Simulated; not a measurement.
# Li2Ta2S6, PBE: a self-consistent calculation at fixed positions

Program: an electronic-structure code (development build), plane waves with its own PAW datasets. The cell is a known structure type with other elements put in, at an estimated volume. It was generated, and needn't be a real material.

## Input

Lengths are in Å, energies in eV and positions fractional. Keys for the starting density, mixing and convergence are left out.

```yaml
crystal:
  lattice:
    - [3.084213, 5.342007, 0.0]
    - [-3.084213, 5.342007, 0.0]
    - [0.0, -3.561338, 5.498599]
  atoms:
    - { symbol: Li, position: [0.2808, 0.2808, 0.8424] }
    - { symbol: Li, position: [0.7808, 0.7808, 0.3424] }
    - { symbol: Ta, position: [0.0009, 0.0009, 0.0027] }
    - { symbol: Ta, position: [0.5009, 0.5009, 0.5027] }
    - { symbol: S, position: [0.11927, 0.3637, 0.2094] }
    - { symbol: S, position: [0.72643, 0.11927, 0.2094] }
    - { symbol: S, position: [0.3637, 0.72643, 0.2094] }
    - { symbol: S, position: [0.22643, 0.8637, 0.7094] }
    - { symbol: S, position: [0.8637, 0.61927, 0.7094] }
    - { symbol: S, position: [0.61927, 0.22643, 0.7094] }
kpoints:
  mp_grid: { grid: [4, 4, 4], shift: [0.0, 0.0, 0.0] }
magnetization:
  spin_polarized: false
scf:
  occupations: { method: methfessel_paxton, width: 0.1008 }
  lower_state_search: "off"
hamiltonian:
  pseudopotentials: { kind: paw }
  xc: pbe
basis:
  ecutwfc: 420
```

## Result

- Free energy: -25695.4392 eV per cell, -2569.5439 eV per atom (its zero depends on the PAW datasets)
- Energy extrapolated to zero smearing: -25695.4392 eV per cell
- Valence electrons: 68
- k-points at the start of the run: 13
- Spin: not polarised

Electrons near each atom are the smooth valence density's integral over a sphere (radii in Å: Li 1.40, Ta 1.40, S 1.32). The spheres may overlap, only waves up to 11 Å⁻¹ are summed, and the values aren't ionic charges.

| Atom | Electrons |
|---|---|
| Li 1 | 2.78 |
| Li 2 | 2.78 |
| Ta 3 | 11.47 |
| Ta 4 | 11.47 |
| S 5 | 5.53 |
| S 6 | 5.53 |
| S 7 | 5.53 |
| S 8 | 5.53 |
| S 9 | 5.53 |
| S 10 | 5.53 |

Long-wave Fourier components of the smooth valence density, as its integral over the cell times exp(-iG·r), in electrons:

| h k l | d, Å | Re | Im |
|---|---|---|---|
| 0 1 -1 | 4.484 | 17.6 | -2.88 |
| 1 0 -1 | 4.484 | 17.6 | -2.88 |
| 1 1 0 | 4.484 | 17.6 | 2.88 |
| 0 1 1 | 3.264 | 14.1 | -3.39 |
| 1 0 1 | 3.264 | 14.1 | -3.39 |
| 1 1 -2 | 3.264 | 14.1 | 3.39 |
| 1 -1 0 | 3.084 | 9.29 | 0.00 |
| 1 2 -1 | 3.084 | 9.29 | 0.00 |
| 2 1 -1 | 3.084 | 9.29 | 0.00 |
| 0 0 2 | 2.749 | -1.56 | -3.88 |
| 1 -1 1 | 2.690 | 9.85 | 2.64 |
| 1 -1 -1 | 2.690 | -9.85 | 2.64 |
| 1 2 -2 | 2.690 | -9.85 | 2.64 |
| 2 1 -2 | 2.690 | 9.85 | -2.64 |

This state isn't known to be the ground state.
